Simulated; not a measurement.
# DyBrBi2O4, r2SCAN +U: a self-consistent calculation at fixed positions

Program: an electronic-structure code (development build), plane waves with its own PAW datasets. The cell matches entry 1526520 of the Crystallography Open Database, at 1.034 times its volume per atom.

## Input

Lengths are in Å, energies in eV and positions fractional. Keys for the starting density, mixing and convergence are left out.

```yaml
crystal:
  lattice:
    - [3.918212, 0.0, 0.0]
    - [0.0, 3.918212, 0.0]
    - [0.0, 0.0, 9.252274]
  symmetry: { detect: false, time_reversal: true }
  atoms:
    - { symbol: Dy, position: [0.0, 0.0, 0.0] }
    - { symbol: Br, position: [0.0, 0.0, 0.5] }
    - { symbol: Bi, position: [0.5, 0.5, 0.7277] }
    - { symbol: Bi, position: [0.5, 0.5, 0.2723] }
    - { symbol: O, position: [0.5, 0.0, 0.85] }
    - { symbol: O, position: [0.0, 0.5, 0.85] }
    - { symbol: O, position: [0.5, 0.0, 0.15] }
    - { symbol: O, position: [0.0, 0.5, 0.15] }
kpoints:
  mp_grid: { grid: [5, 5, 2], shift: [0.0, 0.0, 0.5] }
magnetization:
  spin_polarized: false
scf:
  occupations: { method: fermi_dirac }
hamiltonian:
  pseudopotentials: { kind: paw }
  xc: r2scan
  hubbard:
    projectors: all-electron-ortho-atomic
    sites: [{ species: Br, l: p, u_eff: 4.61 }]
basis:
  ecutwfc: 500
```

## Result

- Free energy: -40508.1844 eV per cell, -5063.5231 eV per atom (its zero depends on the PAW datasets)
- Energy extrapolated to zero smearing: -40508.0583 eV per cell
- Valence electrons: 81
- k-points at the start of the run: 25
- Spin: not polarised

Electrons near each atom are the smooth valence density's integral over a sphere (radii in Å: Dy 1.40, Br 1.40, Bi 1.40, O 0.95). The spheres may overlap, only waves up to 11 Å⁻¹ are summed, and the values aren't ionic charges.

| Atom | Electrons |
|---|---|
| Dy 1 | 17.77 |
| Br 2 | 6.19 |
| Bi 3 | 12.64 |
| Bi 4 | 12.64 |
| O 5 | 5.70 |
| O 6 | 5.70 |
| O 7 | 5.70 |
| O 8 | 5.70 |

Eigenvalues of the Hubbard occupation matrices (for one spin):

- Br 2 4p: 0.94 0.95 0.95

Long-wave Fourier components of the smooth valence density, as its integral over the cell times exp(-iG·r), in electrons:

| h k l | d, Å | Re | Im |
|---|---|---|---|
| 0 0 1 | 9.252 | 22.2 | 0.00 |
| 0 0 2 | 4.626 | -6.81 | 0.00 |
| 0 1 0 | 3.918 | -0.49 | 0.00 |
| 1 0 0 | 3.918 | -0.51 | 0.00 |
| 0 1 1 | 3.608 | 12.9 | 0.00 |
| 0 1 -1 | 3.608 | 12.9 | 0.00 |
| 1 0 1 | 3.608 | 12.9 | 0.00 |
| 1 0 -1 | 3.608 | 12.9 | 0.00 |
| 0 0 3 | 3.084 | -1.24 | 0.00 |
| 0 1 2 | 2.990 | 30.5 | 0.00 |
| 0 1 -2 | 2.990 | 30.5 | 0.00 |
| 1 0 2 | 2.990 | 30.5 | 0.00 |
| 1 0 -2 | 2.990 | 30.5 | 0.00 |
| 1 1 0 | 2.771 | 11.5 | 0.00 |

This state isn't known to be the ground state.
